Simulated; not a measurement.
# Ba3P3Na3, PBE: a self-consistent calculation at fixed positions

Program: an electronic-structure code (development build), plane waves with its own PAW datasets. The cell is a slab in vacuum. It was generated, and needn't be a real material.

## Input

Lengths are in Å, energies in eV and positions fractional. Keys for the starting density, mixing and convergence are left out.

```yaml
crystal:
  lattice:
    - [7.565931, 0.0, 0.0]
    - [4.04312, -6.645521, 0.0]
    - [0.0, 0.0, 19.44811232]
  atoms:
    - { symbol: Ba, position: [0.432102, 0.577628, 0.5628229] }
    - { symbol: Ba, position: [0.044145, 0.383834, 0.56293959] }
    - { symbol: Ba, position: [0.600421, 0.016988, 0.56005391] }
    - { symbol: P, position: [0.343201, 0.327902, 0.44371779] }
    - { symbol: P, position: [0.671395, 0.684315, 0.43706041] }
    - { symbol: Na, position: [0.783439, 0.226078, 0.44707853] }
    - { symbol: Na, position: [0.012792, 0.757761, 0.44677529] }
    - { symbol: Na, position: [0.241005, 0.991711, 0.43931202] }
    - { symbol: P, position: [0.96922, 0.039726, 0.55895375] }
kpoints:
  mp_grid: { grid: [3, 3, 1], shift: [0.0, 0.5, 0.0] }
magnetization:
  spin_polarized: false
scf:
  occupations: { method: cold, width: 0.027 }
  lower_state_search: "off"
hamiltonian:
  pseudopotentials: { kind: paw }
  xc: pbe
efield:
  axis: 3
  dipole_correction: true
  amplitude: -0.198
basis:
  ecutwfc: 420
```

## Result

- Free energy: -24576.3235 eV per cell, -2730.7026 eV per atom (its zero depends on the PAW datasets)
- Energy extrapolated to zero smearing: -24576.3235 eV per cell
- Valence electrons: 72
- k-points at the start of the run: 5
- Spin: not polarised

Electrons near each atom are the smooth valence density's integral over a sphere (radii in Å: Ba 1.40, P 1.39, Na 1.40). The spheres may overlap, only waves up to 11 Å⁻¹ are summed, and the values aren't ionic charges.

| Atom | Electrons |
|---|---|
| Ba 1 | 7.37 |
| Ba 2 | 7.42 |
| Ba 3 | 7.44 |
| P 4 | 4.23 |
| P 5 | 4.13 |
| Na 6 | 8.36 |
| Na 7 | 8.30 |
| Na 8 | 8.29 |
| P 9 | 4.39 |

Long-wave Fourier components of the smooth valence density, as its integral over the cell times exp(-iG·r), in electrons:

| h k l | d, Å | Re | Im |
|---|---|---|---|
| 0 0 1 | 19.448 | -65.7 | 0.02 |
| 0 0 2 | 9.724 | 49.0 | 1.23 |
| 1 1 0 | 6.685 | 4.70 | 1.04 |
| 0 1 0 | 6.646 | 5.33 | -2.81 |
| 0 0 3 | 6.483 | -27.2 | -3.94 |
| 1 0 0 | 6.464 | 4.31 | -0.47 |
| 1 1 1 | 6.322 | -5.40 | -2.71 |
| 1 1 -1 | 6.322 | -3.75 | 0.46 |
| 0 1 1 | 6.288 | -3.44 | 0.22 |
| 0 1 -1 | 6.288 | -6.75 | 4.96 |
| 1 0 1 | 6.134 | -4.60 | -1.73 |
| 1 0 -1 | 6.134 | -3.84 | 2.42 |
| 1 1 2 | 5.509 | 5.49 | 4.60 |
| 1 1 -2 | 5.509 | 2.75 | -1.88 |

This state isn't known to be the ground state.
